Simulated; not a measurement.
# BiI3Ge, a composed functional: a self-consistent calculation at fixed positions

Program: an electronic-structure code (development build), plane waves with its own PAW datasets. The cell is a slab in vacuum. It was generated, and needn't be a real material.

## Input

Lengths are in Å, energies in eV and positions fractional. Keys for the starting density, mixing and convergence are left out.

```yaml
crystal:
  lattice:
    - [5.809521, 0.0, 0.0]
    - [0.008097, 5.742278, 0.0]
    - [0.0, 0.0, 19.87255062]
  atoms:
    - { symbol: Bi, position: [0.999694, 0.001278, 0.57194326] }
    - { symbol: I, position: [0.48601, 0.495232, 0.57227433] }
    - { symbol: I, position: [0.003269, 0.508095, 0.4296415] }
    - { symbol: I, position: [0.496382, 0.016463, 0.42772567] }
    - { symbol: Ge, position: [0.492979, 0.50438, 0.43286569] }
kpoints:
  mp_grid: { grid: [3, 3, 1], shift: [0.0, 0.0, 0.0] }
magnetization:
  spin_polarized: false
scf:
  occupations: { method: fermi_dirac, width: 0.0706 }
  lower_state_search: "off"
hamiltonian:
  pseudopotentials: { kind: paw }
  xc:
    exchange: { pbe: { weight: 1.0, kappa: 0.837, mu: 0.1414 } }
    correlation: pbe
efield:
  axis: 3
  dipole_correction: true
basis:
  ecutwfc: 420
```

## Result

- Free energy: -38833.5896 eV per cell, -7766.7179 eV per atom (its zero depends on the PAW datasets)
- Energy extrapolated to zero smearing: -38833.4935 eV per cell
- Valence electrons: 80
- k-points at the start of the run: 5
- Spin: not polarised

Electrons near each atom are the smooth valence density's integral over a sphere (radii in Å: Bi 1.40, I 1.40, Ge 1.40). The spheres may overlap, only waves up to 11 Å⁻¹ are summed, and the values aren't ionic charges.

| Atom | Electrons |
|---|---|
| Bi 1 | 12.53 |
| I 2 | 15.00 |
| I 3 | 15.03 |
| I 4 | 15.04 |
| Ge 5 | 12.57 |

Long-wave Fourier components of the smooth valence density, as its integral over the cell times exp(-iG·r), in electrons:

| h k l | d, Å | Re | Im |
|---|---|---|---|
| 0 0 1 | 19.873 | -71.2 | -6.44 |
| 0 0 2 | 9.936 | 47.5 | 11.5 |
| 0 0 3 | 6.624 | -16.4 | -14.2 |
| 1 0 0 | 5.809 | -14.5 | -2.42 |
| 0 1 0 | 5.742 | -14.6 | -0.95 |
| 1 0 1 | 5.576 | 13.1 | 6.16 |
| 1 0 -1 | 5.576 | 13.0 | -1.85 |
| 0 1 1 | 5.517 | 13.3 | 4.53 |
| 0 1 -1 | 5.517 | 13.2 | -2.85 |
| 1 0 2 | 5.015 | -9.06 | -8.51 |
| 1 0 -2 | 5.015 | -8.89 | 5.60 |
| 0 1 2 | 4.972 | -9.59 | -7.16 |
| 0 1 -2 | 4.972 | -9.48 | 6.10 |
| 0 0 4 | 4.968 | -13.4 | 14.1 |

This state isn't known to be the ground state.
